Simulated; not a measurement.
# CeIn5Co, a composed functional: a self-consistent calculation at fixed positions

Program: an electronic-structure code (development build), plane waves with its own PAW datasets. The cell is a crystal's, with a point defect. It was generated, and needn't be a real material.

## Input

Lengths are in Å, energies in eV and positions fractional. Keys for the starting density, mixing and convergence are left out.

```yaml
crystal:
  lattice:
    - [4.553077, -0.02612, 0.069779]
    - [-0.02612, 4.696894, -0.144008]
    - [0.114353, -0.235997, 7.607643]
  atoms:
    - { symbol: Ce, position: [0.997897, 0.012414, 0.013046] }
    - { symbol: In, position: [0.994242, 0.504192, 0.321353] }
    - { symbol: In, position: [0.496973, 0.976606, 0.311177] }
    - { symbol: Co, position: [0.98291, 0.512464, 0.697011] }
    - { symbol: In, position: [0.502816, 0.987212, 0.694543] }
    - { symbol: In, position: [0.992277, 0.972981, 0.511016] }
    - { symbol: In, position: [0.501332, 0.479394, 0.99874] }
kpoints:
  mp_grid: { grid: [4, 4, 3], shift: [0.0, 0.5, 0.0] }
magnetization:
  spin_polarized: false
scf:
  occupations: { method: fermi_dirac, width: 0.0121 }
  lower_state_search: "off"
hamiltonian:
  pseudopotentials: { kind: paw }
  xc: { exchange: { b88: 0.26, pbe: 0.74 }, correlation: pbe }
basis:
  ecutwfc: 420
```

## Result

- Free energy: -39722.8054 eV per cell, -5674.6865 eV per atom (its zero depends on the PAW datasets)
- Energy extrapolated to zero smearing: -39722.8030 eV per cell
- Valence electrons: 94
- k-points at the start of the run: 24
- Spin: not polarised

Electrons near each atom are the smooth valence density's integral over a sphere (radii in Å: Ce 1.40, In 1.40, Co 1.39). The spheres may overlap, only waves up to 11 Å⁻¹ are summed, and the values aren't ionic charges.

| Atom | Electrons |
|---|---|
| Ce 1 | 9.36 |
| In 2 | 11.59 |
| In 3 | 11.63 |
| Co 4 | 16.25 |
| In 5 | 11.57 |
| In 6 | 11.88 |
| In 7 | 11.47 |

Long-wave Fourier components of the smooth valence density, as its integral over the cell times exp(-iG·r), in electrons:

| h k l | d, Å | Re | Im |
|---|---|---|---|
| 0 0 1 | 7.594 | -8.61 | 4.94 |
| 0 1 0 | 4.690 | 2.77 | 3.50 |
| 1 0 0 | 4.551 | 12.4 | 2.61 |
| 0 1 -1 | 4.105 | -9.31 | 0.24 |
| 1 0 1 | 3.956 | -15.3 | 3.95 |
| 0 1 1 | 3.885 | -10.0 | -9.36 |
| 1 0 -1 | 3.853 | -12.3 | -5.80 |
| 0 0 2 | 3.797 | -5.76 | -3.34 |
| 1 -1 0 | 3.283 | -16.0 | -2.76 |
| 1 1 0 | 3.250 | -16.2 | 0.12 |
| 1 -1 1 | 3.086 | 19.7 | -4.15 |
| 0 1 -2 | 3.044 | 7.66 | -2.61 |
| 1 1 -1 | 3.011 | 18.0 | 4.82 |
| 1 1 1 | 2.965 | 16.5 | -5.32 |

This state isn't known to be the ground state.
